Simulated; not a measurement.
# O3CuZr2, r2SCAN +U: a self-consistent calculation at fixed positions

Program: an electronic-structure code (development build), plane waves with its own PAW datasets. The cell is a known structure type with other elements put in, at an estimated volume. It was generated, and needn't be a real material.

## Input

Lengths are in Å, energies in eV and positions fractional. Keys for the starting density, mixing and convergence are left out.

```yaml
crystal:
  lattice:
    - [3.11451662, 0.0, 0.0]
    - [0.0, 3.11451662, 0.0]
    - [0.0, 0.0, 6.82587145]
  atoms:
    - { symbol: O, position: [0.5, 0.5, 0.0] }
    - { symbol: Cu, position: [0.0, 0.0, 0.0] }
    - { symbol: Zr, position: [0.0, 0.5, 0.734] }
    - { symbol: Zr, position: [0.5, 0.0, 0.266] }
    - { symbol: O, position: [0.0, 0.5, 0.382] }
    - { symbol: O, position: [0.5, 0.0, 0.618] }
kpoints:
  mp_grid: { grid: [6, 6, 3], shift: [0.5, 0.5, 0.0] }
magnetization:
  spin_polarized: false
scf:
  occupations: { method: gaussian, width: 0.0632 }
  lower_state_search: "off"
hamiltonian:
  pseudopotentials: { kind: paw }
  xc: r2scan
  hubbard:
    projectors: all-electron-ortho-atomic
    sites: [{ species: Cu, l: d, u_eff: 4.35 }]
basis:
  ecutwfc: 500
```

## Result

- Free energy: -16729.9157 eV per cell, -2788.3193 eV per atom (its zero depends on the PAW datasets)
- Energy extrapolated to zero smearing: -16729.9126 eV per cell
- Valence electrons: 61
- k-points at the start of the run: 12
- Spin: not polarised

Electrons near each atom are the smooth valence density's integral over a sphere (radii in Å: O 0.95, Cu 1.40, Zr 1.40). The spheres may overlap, only waves up to 11 Å⁻¹ are summed, and the values aren't ionic charges.

| Atom | Electrons |
|---|---|
| O 1 | 5.74 |
| Cu 2 | 19.44 |
| Zr 3 | 10.19 |
| Zr 4 | 10.19 |
| O 5 | 5.72 |
| O 6 | 5.72 |

Eigenvalues of the Hubbard occupation matrices (for one spin):

- Cu 2 3d: 0.96 0.96 0.96 0.98 0.99

Long-wave Fourier components of the smooth valence density, as its integral over the cell times exp(-iG·r), in electrons:

| h k l | d, Å | Re | Im |
|---|---|---|---|
| 0 0 1 | 6.826 | 13.2 | 0.00 |
| 0 0 2 | 3.413 | 7.72 | 0.00 |
| 0 1 0 | 3.115 | 10.6 | 0.00 |
| 1 0 0 | 3.115 | 10.6 | 0.00 |
| 0 1 1 | 2.833 | 10.0 | -5.11 |
| 0 1 -1 | 2.833 | 10.0 | 5.11 |
| 1 0 1 | 2.833 | 10.0 | 5.11 |
| 1 0 -1 | 2.833 | 10.0 | -5.11 |
| 0 1 2 | 2.301 | 8.96 | -5.57 |
| 0 1 -2 | 2.301 | 8.96 | 5.57 |
| 1 0 2 | 2.301 | 8.96 | 5.57 |
| 1 0 -2 | 2.301 | 8.96 | -5.57 |
| 0 0 3 | 2.275 | 22.7 | 0.00 |
| 1 1 0 | 2.202 | 1.42 | 0.00 |

This state isn't known to be the ground state.
